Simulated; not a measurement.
# InKRb2F6, r2SCAN: a self-consistent calculation at fixed positions

Program: an electronic-structure code (development build), plane waves with its own PAW datasets. The cell is strained, with displaced atoms. It was generated, and needn't be a real material.

## Input

Lengths are in Å, energies in eV and positions fractional. Keys for the starting density, mixing and convergence are left out.

```yaml
crystal:
  lattice:
    - [0.088706, 6.745864, 0.016425]
    - [6.455646, 0.088706, 0.207801]
    - [3.124915, 3.405645, -4.339188]
  atoms:
    - { symbol: In, position: [0.99008, 0.988678, 0.996816] }
    - { symbol: K, position: [0.528493, 0.524015, 0.991803] }
    - { symbol: Rb, position: [0.755864, 0.247385, 0.49338] }
    - { symbol: Rb, position: [0.217874, 0.752387, 0.521718] }
    - { symbol: F, position: [0.24239, 0.799179, 0.022467] }
    - { symbol: F, position: [0.804098, 0.735053, 0.991932] }
    - { symbol: F, position: [0.720227, 0.173222, 0.024244] }
    - { symbol: F, position: [0.197648, 0.252613, 0.006995] }
    - { symbol: F, position: [0.198381, 0.18508, 0.599457] }
    - { symbol: F, position: [0.797815, 0.76946, 0.444485] }
kpoints:
  mp_grid: { grid: [4, 4, 4], shift: [0.0, 0.0, 0.5] }
magnetization:
  spin_polarized: false
scf:
  occupations: { method: fermi_dirac }
  lower_state_search: "off"
hamiltonian:
  pseudopotentials: { kind: paw }
  xc: r2scan
basis:
  ecutwfc: 500
```

## Result

- Free energy: -18579.9847 eV per cell, -1857.9985 eV per atom (its zero depends on the PAW datasets)
- Energy extrapolated to zero smearing: -18579.9847 eV per cell
- Valence electrons: 82
- k-points at the start of the run: 32
- Spin: not polarised

Electrons near each atom are the smooth valence density's integral over a sphere (radii in Å: In 1.40, K 1.40, Rb 1.40, F 0.96). The spheres may overlap, only waves up to 11 Å⁻¹ are summed, and the values aren't ionic charges.

| Atom | Electrons |
|---|---|
| In 1 | 12.13 |
| K 2 | 7.92 |
| Rb 3 | 7.44 |
| Rb 4 | 7.45 |
| F 5 | 6.73 |
| F 6 | 6.75 |
| F 7 | 6.72 |
| F 8 | 6.70 |
| F 9 | 6.86 |
| F 10 | 6.76 |

Long-wave Fourier components of the smooth valence density, as the integral over the cell of the density times exp(-iG·r), in electrons:

| h k l | d, Å | Re | Im |
|---|---|---|---|
| 0 1 0 | 5.386 | 11.3 | 2.72 |
| 1 0 0 | 5.382 | 12.4 | 1.92 |
| 1 0 1 | 5.363 | 7.98 | 1.37 |
| 0 1 1 | 5.063 | 8.28 | 1.25 |
| 1 1 1 | 4.722 | 15.7 | -0.40 |
| 1 -1 0 | 4.598 | 16.8 | -3.87 |
| 0 0 1 | 4.444 | 18.6 | 0.80 |
| 2 0 1 | 3.372 | 13.1 | -1.68 |
| 1 1 0 | 3.321 | 11.9 | 0.32 |
| 1 -1 1 | 3.268 | 12.6 | 4.16 |
| 0 2 1 | 3.222 | 13.9 | 0.08 |
| 1 1 2 | 3.158 | 10.3 | -0.06 |
| 1 -1 -1 | 3.128 | 11.4 | -1.99 |
| 2 1 1 | 2.890 | -5.38 | 2.59 |

This state isn't known to be the ground state.
